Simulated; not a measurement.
# Ca7N2Tl3, a composed functional: a self-consistent calculation at fixed positions

Program: an electronic-structure code (development build), plane waves with its own PAW datasets. The cell is strained, with displaced atoms. It was generated, and needn't be a real material.

## Input

Lengths are in Å, energies in eV and positions fractional. Keys for the starting density, mixing and convergence are left out.

```yaml
crystal:
  lattice:
    - [4.954253, 0.007038, 0.002053]
    - [2.459344, -12.578381, 0.020468]
    - [-0.002045, 0.007664, -4.941176]
  atoms:
    - { symbol: Ca, position: [0.006692, 0.998423, 0.988] }
    - { symbol: "N", position: [0.089693, 0.793548, 0.984743] }
    - { symbol: "N", position: [0.893135, 0.210187, 0.992206] }
    - { symbol: Ca, position: [0.394782, 0.199627, 0.003345] }
    - { symbol: Ca, position: [0.586631, 0.808784, 0.983946] }
    - { symbol: Ca, position: [0.187084, 0.604869, 0.984995] }
    - { symbol: Ca, position: [0.801349, 0.396903, 0.99209] }
    - { symbol: Tl, position: [0.278475, 0.411892, 0.494611] }
    - { symbol: Tl, position: [0.705452, 0.590609, 0.496416] }
    - { symbol: Tl, position: [0.515347, 0.985383, 0.497662] }
    - { symbol: Ca, position: [0.108788, 0.801734, 0.493817] }
    - { symbol: Ca, position: [0.909103, 0.194371, 0.517061] }
kpoints:
  mp_grid: { grid: [4, 2, 4], shift: [0.5, 0.0, 0.5] }
magnetization:
  spin_polarized: false
scf:
  occupations: { method: fermi_dirac, width: 0.0874 }
  lower_state_search: "off"
hamiltonian:
  pseudopotentials: { kind: paw }
  xc: { exchange: { rpw86: 0.75, rpbe: 0.25 }, correlation: lyp }
basis:
  ecutwfc: 420
```

## Result

- Free energy: -48101.4368 eV per cell, -4008.4531 eV per atom (its zero depends on the PAW datasets)
- Energy extrapolated to zero smearing: -48101.3343 eV per cell
- Valence electrons: 119
- k-points at the start of the run: 16
- Spin: not polarised

Electrons near each atom are the smooth valence density's integral over a sphere (radii in Å: Ca 1.40, N 1.02, Tl 1.40). The spheres may overlap, only waves up to 11 Å⁻¹ are summed, and the values aren't ionic charges.

| Atom | Electrons |
|---|---|
| Ca 1 | 8.47 |
| N 2 | 4.75 |
| N 3 | 4.75 |
| Ca 4 | 8.50 |
| Ca 5 | 8.53 |
| Ca 6 | 8.50 |
| Ca 7 | 8.51 |
| Tl 8 | 11.35 |
| Tl 9 | 11.34 |
| Tl 10 | 11.40 |
| Ca 11 | 8.53 |
| Ca 12 | 8.52 |

Long-wave Fourier components of the smooth valence density, as its integral over the cell times exp(-iG·r), in electrons:

| h k l | d, Å | Re | Im |
|---|---|---|---|
| 0 1 0 | 12.582 | 0.99 | 1.37 |
| 0 2 0 | 6.291 | -1.04 | 2.58 |
| 0 0 1 | 4.941 | 1.80 | 2.78 |
| 1 0 0 | 4.864 | 5.59 | -0.41 |
| 1 1 0 | 4.858 | 2.60 | -0.99 |
| 0 1 -1 | 4.604 | 5.07 | -1.83 |
| 0 1 1 | 4.594 | 4.50 | -0.60 |
| 1 -1 0 | 4.271 | -4.36 | 2.05 |
| 1 2 0 | 4.260 | -2.69 | -0.73 |
| 0 3 0 | 4.194 | -6.94 | 3.31 |
| 0 2 -1 | 3.892 | -13.7 | 0.42 |
| 0 2 1 | 3.880 | -12.9 | -1.28 |
| 1 -2 0 | 3.536 | -12.9 | 3.20 |
| 1 3 0 | 3.526 | -13.2 | -1.87 |

This state isn't known to be the ground state.
